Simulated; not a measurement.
# PbBaP2O8, r2SCAN: a self-consistent calculation at fixed positions

Program: an electronic-structure code (development build), plane waves with its own PAW datasets. The cell is a known structure type with other elements put in, at an estimated volume. It was generated, and needn't be a real material.

## Input

Lengths are in Å, energies in eV and positions fractional. Keys for the starting density, mixing and convergence are left out.

```yaml
crystal:
  lattice:
    - [4.067949, 2.591619, 0.0]
    - [4.067949, -2.591619, 0.0]
    - [0.680315, 0.0, -7.848618]
  atoms:
    - { symbol: Pb, position: [0.0, 0.0, 0.0] }
    - { symbol: Ba, position: [0.0, 0.0, 0.5] }
    - { symbol: P, position: [0.36962, 0.36962, 0.80495] }
    - { symbol: P, position: [0.63038, 0.63038, 0.19505] }
    - { symbol: O, position: [0.2314, 0.2314, 0.9527] }
    - { symbol: O, position: [0.7686, 0.7686, 0.0473] }
    - { symbol: O, position: [0.3175, 0.3175, 0.6172] }
    - { symbol: O, position: [0.6825, 0.6825, 0.3828] }
    - { symbol: O, position: [0.7288, 0.2294, 0.826] }
    - { symbol: O, position: [0.7706, 0.2712, 0.174] }
    - { symbol: O, position: [0.2712, 0.7706, 0.174] }
    - { symbol: O, position: [0.2294, 0.7288, 0.826] }
kpoints:
  mp_grid: { grid: [4, 4, 3], shift: [0.5, 0.5, 0.5] }
magnetization:
  spin_polarized: false
scf:
  occupations: { method: cold, width: 0.0654 }
  lower_state_search: "off"
hamiltonian:
  pseudopotentials: { kind: paw }
  xc: r2scan
basis:
  ecutwfc: 500
```

## Result

- Free energy: -23955.4622 eV per cell, -1996.2885 eV per atom (its zero depends on the PAW datasets)
- Energy extrapolated to zero smearing: -23955.4622 eV per cell
- Valence electrons: 82
- k-points at the start of the run: 16
- Spin: not polarised

Electrons near each atom are the smooth valence density's integral over a sphere (radii in Å: Pb 1.40, Ba 1.40, P 1.39, O 0.95). The spheres may overlap, only waves up to 11 Å⁻¹ are summed, and the values aren't ionic charges.

| Atom | Electrons |
|---|---|
| Pb 1 | 13.68 |
| Ba 2 | 7.30 |
| P 3 | 9.05 |
| P 4 | 9.05 |
| O 5 | 6.06 |
| O 6 | 6.06 |
| O 7 | 5.84 |
| O 8 | 5.84 |
| O 9 | 6.02 |
| O 10 | 6.02 |
| O 11 | 6.02 |
| O 12 | 6.02 |

Long-wave Fourier components of the smooth valence density, as its integral over the cell times exp(-iG·r), in electrons:

| h k l | d, Å | Re | Im |
|---|---|---|---|
| 0 0 1 | 7.849 | 20.1 | 0.00 |
| 0 1 0 | 4.367 | 8.58 | 0.00 |
| 1 0 0 | 4.367 | 8.58 | 0.00 |
| 1 1 0 | 4.053 | 17.3 | 0.00 |
| 0 0 2 | 3.924 | 8.26 | 0.00 |
| 0 1 1 | 3.894 | 19.9 | 0.00 |
| 1 0 1 | 3.894 | 19.9 | 0.00 |
| 0 1 -1 | 3.743 | -4.91 | 0.00 |
| 1 0 -1 | 3.743 | -4.91 | 0.00 |
| 1 1 1 | 3.735 | -4.69 | 0.00 |
| 1 1 -1 | 3.481 | 20.8 | 0.00 |
| 0 1 2 | 2.989 | 10.9 | 0.00 |
| 1 0 2 | 2.989 | 10.9 | 0.00 |
| 1 1 2 | 2.949 | -4.82 | 0.00 |

This state isn't known to be the ground state.
